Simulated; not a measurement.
# Sn2Lu2Au2, r2SCAN: a self-consistent calculation at fixed positions

Program: an electronic-structure code (development build), plane waves with its own PAW datasets. The cell is a known structure type with other elements put in, at an estimated volume. It was generated, and needn't be a real material.

## Input

Lengths are in Å, energies in eV and positions fractional. Keys for the starting density, mixing and convergence are left out.

```yaml
crystal:
  lattice:
    - [4.558196, 0.0, 0.0]
    - [-2.279098, 3.947518, 0.0]
    - [0.0, 0.0, 7.407446]
  atoms:
    - { symbol: Sn, position: [0.3333, 0.6667, 0.2886] }
    - { symbol: Sn, position: [0.6666, 0.3333, 0.7886] }
    - { symbol: Lu, position: [0.0, 0.0, 0.9941] }
    - { symbol: Lu, position: [0.0, 0.0, 0.4941] }
    - { symbol: Au, position: [0.3333, 0.6667, 0.7] }
    - { symbol: Au, position: [0.6666, 0.3333, 0.2] }
kpoints:
  mp_grid: { grid: [5, 5, 3], shift: [0.0, 0.0, 0.5] }
magnetization:
  spin_polarized: false
scf:
  occupations: { method: cold, width: 0.194 }
  lower_state_search: "off"
hamiltonian:
  pseudopotentials: { kind: paw }
  xc: r2scan
basis:
  ecutwfc: 500
```

## Result

- Free energy: -67896.3177 eV per cell, -11316.0529 eV per atom (its zero depends on the PAW datasets)
- Energy extrapolated to zero smearing: -67896.3147 eV per cell
- Valence electrons: 116
- k-points at the start of the run: 24
- Spin: not polarised

Electrons near each atom are the smooth valence density's integral over a sphere (radii in Å: Sn 1.40, Lu 1.40, Au 1.40). The spheres may overlap, only waves up to 11 Å⁻¹ are summed, and the values aren't ionic charges.

| Atom | Electrons |
|---|---|
| Sn 1 | 12.47 |
| Sn 2 | 12.47 |
| Lu 3 | 22.80 |
| Lu 4 | 22.80 |
| Au 5 | 18.02 |
| Au 6 | 18.02 |

Long-wave Fourier components of the smooth valence density, as the integral over the cell of the density times exp(-iG·r), in electrons:

| h k l | d, Å | Re | Im |
|---|---|---|---|
| 0 1 0 | 3.947 | 15.0 | 0.00 |
| 1 0 0 | 3.947 | 14.9 | -0.01 |
| 1 -1 0 | 3.947 | 14.9 | -0.01 |
| 0 0 2 | 3.704 | -1.14 | -4.33 |
| 0 1 1 | 3.484 | -6.27 | -10.9 |
| 0 1 -1 | 3.484 | 6.27 | -10.9 |
| 1 0 1 | 3.484 | 6.27 | 10.9 |
| 1 0 -1 | 3.484 | -6.28 | 10.9 |
| 1 -1 1 | 3.484 | -6.27 | -10.9 |
| 1 -1 -1 | 3.484 | 6.28 | -10.9 |
| 0 1 2 | 2.701 | 47.1 | 5.09 |
| 0 1 -2 | 2.701 | 47.1 | -5.09 |
| 1 0 2 | 2.701 | 47.1 | 5.10 |
| 1 0 -2 | 2.701 | 47.1 | -5.09 |

This state isn't known to be the ground state.
